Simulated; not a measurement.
# ZnC, LDA: a self-consistent calculation at fixed positions

Program: an electronic-structure code (development build), plane waves with its own PAW datasets. The cell is a known structure type with other elements put in, then strained and with its atoms displaced. It was generated, and needn't be a real material.

## Input

Lengths are in Å, energies in eV and positions fractional. Keys for the starting density, mixing and convergence are left out.

```yaml
crystal:
  lattice:
    - [2.881007, 0.00434, -0.047587]
    - [0.00434, 2.879317, 0.025446]
    - [-0.047587, 0.025446, 2.858722]
  atoms:
    - { symbol: Zn, position: [0.463177, 0.539294, 0.488284] }
    - { symbol: C, position: [0.045725, 0.898161, 0.08092] }
kpoints:
  mp_grid: { grid: [6, 6, 6], shift: [0.0, 0.0, 0.0] }
magnetization:
  spin_polarized: false
scf:
  occupations: { method: fermi_dirac }
  lower_state_search: "off"
hamiltonian:
  pseudopotentials: { kind: paw }
  xc: lda
basis:
  ecutwfc: 420
```

## Result

- Free energy: -3484.9634 eV per cell, -1742.4817 eV per atom (its zero depends on the PAW datasets)
- Energy extrapolated to zero smearing: -3484.9510 eV per cell
- Valence electrons: 16
- k-points at the start of the run: 112
- Spin: not polarised

Electrons near each atom are the smooth valence density's integral over a sphere (radii in Å: Zn 1.40, C 1.06). The spheres may overlap, only waves up to 11 Å⁻¹ are summed, and the values aren't ionic charges.

| Atom | Electrons |
|---|---|
| Zn 1 | 11.42 |
| C 2 | 3.37 |

Long-wave Fourier components of the smooth valence density, as its integral over the cell times exp(-iG·r), in electrons:

| h k l | d, Å | Re | Im |
|---|---|---|---|
| 1 0 0 | 2.880 | -5.89 | -2.52 |
| 0 1 0 | 2.879 | -6.21 | 3.33 |
| 0 0 1 | 2.857 | -6.26 | -1.68 |
| 1 0 -1 | 2.063 | 7.61 | 1.28 |
| 0 1 1 | 2.046 | 7.56 | -0.97 |
| 1 1 0 | 2.040 | 7.56 | 0.29 |
| 1 -1 0 | 2.033 | 6.39 | 2.12 |
| 0 1 -1 | 2.010 | 6.51 | -1.07 |
| 1 0 1 | 1.995 | 6.79 | 1.19 |
| 1 -1 -1 | 1.685 | -4.44 | -2.42 |
| 1 1 -1 | 1.669 | -5.00 | 0.96 |
| 1 1 1 | 1.651 | -4.77 | -0.41 |
| 1 -1 1 | 1.629 | -4.46 | -3.28 |
| 2 0 0 | 1.440 | 4.41 | 1.88 |

This state isn't known to be the ground state.
